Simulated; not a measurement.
# Ni4CeCd, PBE: a self-consistent calculation at fixed positions

Program: an electronic-structure code (development build), plane waves with its own PAW datasets. The cell is strained, with displaced atoms. It was generated, and needn't be a real material.

## Input

Lengths are in Å, energies in eV and positions fractional. Keys for the starting density, mixing and convergence are left out.

```yaml
crystal:
  lattice:
    - [0.034138, 3.60094, 3.585623]
    - [3.755862, -0.018604, 3.638365]
    - [3.67713, 3.57495, 0.060128]
  atoms:
    - { symbol: Ni, position: [0.614938, 0.625652, 0.634032] }
    - { symbol: Ni, position: [0.098636, 0.643129, 0.606455] }
    - { symbol: Ni, position: [0.648101, 0.608165, 0.11115] }
    - { symbol: Ni, position: [0.645974, 0.13266, 0.584302] }
    - { symbol: Ce, position: [0.257541, 0.251052, 0.233691] }
    - { symbol: Cd, position: [0.991413, 0.02139, 0.998766] }
kpoints:
  mp_grid: { grid: [4, 4, 5], shift: [0.5, 0.0, 0.0] }
magnetization:
  spin_polarized: false
scf:
  occupations: { method: fermi_dirac }
  lower_state_search: "off"
hamiltonian:
  pseudopotentials: { kind: paw }
  xc: pbe
basis:
  ecutwfc: 420
```

## Result

- Free energy: -38190.7032 eV per cell, -6365.1172 eV per atom (its zero depends on the PAW datasets)
- Energy extrapolated to zero smearing: -38190.6084 eV per cell
- Valence electrons: 104
- k-points at the start of the run: 40
- Spin: not polarised

Electrons near each atom are the smooth valence density's integral over a sphere (radii in Å: Ni 1.38, Ce 1.40, Cd 1.40). The spheres may overlap, only waves up to 11 Å⁻¹ are summed, and the values aren't ionic charges.

| Atom | Electrons |
|---|---|
| Ni 1 | 17.62 |
| Ni 2 | 17.62 |
| Ni 3 | 17.64 |
| Ni 4 | 17.63 |
| Ce 5 | 9.43 |
| Cd 6 | 18.83 |

Long-wave Fourier components of the smooth valence density, as its integral over the cell times exp(-iG·r), in electrons:

| h k l | d, Å | Re | Im |
|---|---|---|---|
| 0 1 0 | 4.242 | -6.30 | 12.1 |
| 1 1 1 | 4.214 | -2.86 | -18.9 |
| 1 0 0 | 4.162 | -1.97 | 19.7 |
| 0 0 1 | 4.123 | -7.17 | 12.1 |
| 0 1 1 | 3.698 | 2.13 | -3.08 |
| 1 0 1 | 3.597 | 7.68 | 0.10 |
| 1 1 0 | 3.581 | 11.2 | -1.10 |
| 1 2 1 | 2.613 | 15.1 | -0.05 |
| 1 -1 0 | 2.594 | 15.3 | -2.59 |
| 1 1 2 | 2.563 | 14.1 | 6.31 |
| 2 1 1 | 2.541 | 15.7 | -7.02 |
| 0 1 -1 | 2.535 | 15.1 | -0.72 |
| 1 0 -1 | 2.533 | 14.3 | -0.89 |
| 0 2 1 | 2.244 | 28.8 | 13.4 |

This state isn't known to be the ground state.
